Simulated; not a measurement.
# Ba2Ti2O6, r2SCAN +U: a self-consistent calculation at fixed positions

Program: an electronic-structure code (development build), plane waves with its own PAW datasets. The cell matches entry 1542140 of the Crystallography Open Database, at 1.049 times its volume per atom.

## Input

Lengths are in Å, energies in eV and positions fractional. Keys for the starting density, mixing and convergence are left out.

```yaml
crystal:
  lattice:
    - [4.06014014, 0.0, 4.06014014]
    - [0.0, 4.06014014, 0.0]
    - [4.06014014, 0.0, -4.06014014]
  atoms:
    - { symbol: Ba, position: [0.0, 0.0, 0.0] }
    - { symbol: Ba, position: [0.5, 0.0, 0.5] }
    - { symbol: Ti, position: [0.0, 0.5, 0.5] }
    - { symbol: Ti, position: [0.5, 0.5, 0.0] }
    - { symbol: O, position: [0.25, 0.5, 0.75] }
    - { symbol: O, position: [0.75, 0.5, 0.25] }
    - { symbol: O, position: [0.0, 0.0, 0.5] }
    - { symbol: O, position: [0.5, 0.0, 0.0] }
    - { symbol: O, position: [0.25, 0.5, 0.25] }
    - { symbol: O, position: [0.75, 0.5, 0.75] }
kpoints:
  mp_grid: { grid: [3, 5, 3], shift: [0.5, 0.0, 0.5] }
magnetization:
  spin_polarized: false
scf:
  occupations: { method: gaussian, width: 0.0126 }
hamiltonian:
  pseudopotentials: { kind: paw }
  xc: r2scan
  hubbard:
    projectors: all-electron-ortho-atomic
    sites: [{ species: Ti, l: d, u_eff: 5.52 }]
basis:
  ecutwfc: 500
```

## Result

- Free energy: -20358.3189 eV per cell, -2035.8319 eV per atom (its zero depends on the PAW datasets)
- Energy extrapolated to zero smearing: -20358.3189 eV per cell
- Valence electrons: 80
- k-points at the start of the run: 9
- Spin: not polarised

Electrons near each atom are the smooth valence density's integral over a sphere (radii in Å: Ba 1.40, Ti 1.40, O 0.95). The spheres may overlap, only waves up to 11 Å⁻¹ are summed, and the values aren't ionic charges.

| Atom | Electrons |
|---|---|
| Ba 1 | 7.41 |
| Ba 2 | 7.41 |
| Ti 3 | 11.26 |
| Ti 4 | 11.26 |
| O 5 | 5.75 |
| O 6 | 5.75 |
| O 7 | 5.75 |
| O 8 | 5.75 |
| O 9 | 5.75 |
| O 10 | 5.75 |

Eigenvalues of the Hubbard occupation matrices (for one spin):

- Ti 3 3d: 0.15 0.15 0.15 0.28 0.28
- Ti 4 3d: 0.15 0.15 0.15 0.28 0.28

Long-wave Fourier components of the smooth valence density, as its integral over the cell times exp(-iG·r), in electrons:

| h k l | d, Å | Re | Im |
|---|---|---|---|
| 0 1 0 | 4.060 | -16.9 | 0.00 |
| 1 0 1 | 4.060 | -16.9 | 0.00 |
| 1 0 -1 | 4.060 | -16.9 | 0.00 |
| 0 0 2 | 2.871 | 10.9 | 0.00 |
| 1 1 1 | 2.871 | 10.9 | 0.00 |
| 1 1 -1 | 2.871 | 10.9 | 0.00 |
| 1 -1 1 | 2.871 | 10.9 | 0.00 |
| 1 -1 -1 | 2.871 | 10.9 | 0.00 |
| 2 0 0 | 2.871 | 10.9 | 0.00 |
| 0 1 2 | 2.344 | 14.8 | 0.00 |
| 0 1 -2 | 2.344 | 14.8 | 0.00 |
| 2 1 0 | 2.344 | 14.8 | 0.00 |
| 2 -1 0 | 2.344 | 14.8 | 0.00 |
| 0 2 0 | 2.030 | 30.3 | 0.00 |

This state isn't known to be the ground state.
